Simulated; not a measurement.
# F6CoSn, PBE: a self-consistent calculation at fixed positions

Program: an electronic-structure code (development build), plane waves with its own PAW datasets. The cell is strained, with displaced atoms. It was generated, and needn't be a real material.

## Input

Lengths are in Å, energies in eV and positions fractional. Keys for the starting density, mixing and convergence are left out.

```yaml
crystal:
  lattice:
    - [5.309545, -0.013493, 0.065407]
    - [-2.666458, 4.625075, -0.029653]
    - [0.066084, -3.075743, 4.685918]
  atoms:
    - { symbol: F, position: [0.397953, 0.210406, 0.25524] }
    - { symbol: F, position: [0.039927, 0.456212, 0.270534] }
    - { symbol: F, position: [0.791595, 0.844606, 0.259898] }
    - { symbol: F, position: [0.586616, 0.765848, 0.765712] }
    - { symbol: F, position: [0.978462, 0.555147, 0.741645] }
    - { symbol: F, position: [0.178907, 0.144396, 0.729991] }
    - { symbol: Co, position: [0.497387, 0.977341, 0.48009] }
    - { symbol: Sn, position: [0.018265, 0.034611, 0.035365] }
kpoints:
  mp_grid: { grid: [4, 5, 4], shift: [0.5, 0.0, 0.0] }
magnetization:
  spin_polarized: true
scf:
  occupations: { method: fermi_dirac }
hamiltonian:
  pseudopotentials: { kind: paw }
  xc: pbe
basis:
  ecutwfc: 420
```

## Result

- Free energy: -15999.0537 eV per cell, -1999.8817 eV per atom (its zero depends on the PAW datasets)
- Energy extrapolated to zero smearing: -15999.0489 eV per cell
- Valence electrons: 73
- k-points at the start of the run: 40
- Spin: collinear
- Total spin moment of the cell: about 3.0 μB

Electrons near each atom are the smooth valence density's integral over a sphere (radii in Å: F 0.96, Co 1.39, Sn 1.40). The spheres may overlap, only waves up to 11 Å⁻¹ are summed, and the values aren't ionic charges. The spin moments are the program's own, from other spheres that don't overlap.

| Atom | Electrons | Spin moment, μB |
|---|---|---|
| F 1 | 6.73 | 0.02 |
| F 2 | 6.72 | 0.03 |
| F 3 | 6.70 | 0.04 |
| F 4 | 6.65 | 0.03 |
| F 5 | 6.63 | 0.04 |
| F 6 | 6.65 | 0.03 |
| Co 7 | 15.46 | 2.62 |
| Sn 8 | 12.73 | 0.00 |

Long-wave Fourier components of the smooth valence density, as the integral over the cell of the density times exp(-iG·r), in electrons:

| h k l | d, Å | Re | Im |
|---|---|---|---|
| 0 0 1 | 4.687 | -6.01 | -3.96 |
| 1 0 0 | 4.394 | 2.24 | -2.19 |
| 0 1 -1 | 4.386 | 2.49 | 1.56 |
| 1 -1 0 | 4.356 | 2.28 | 3.62 |
| 1 -1 1 | 3.894 | 21.1 | -0.33 |
| 0 1 0 | 3.862 | 20.3 | 0.76 |
| 1 0 -1 | 3.806 | 18.7 | -0.51 |
| 1 0 1 | 2.822 | 19.4 | 0.75 |
| 0 1 -2 | 2.795 | 22.9 | 0.71 |
| 1 -1 -1 | 2.768 | 20.3 | -0.34 |
| 1 -2 1 | 2.669 | 6.49 | -1.61 |
| 1 1 -1 | 2.657 | 5.62 | -2.71 |
| 2 -1 0 | 2.654 | 3.17 | -0.80 |
| 1 -1 2 | 2.424 | -11.2 | -4.78 |

This state isn't known to be the ground state.
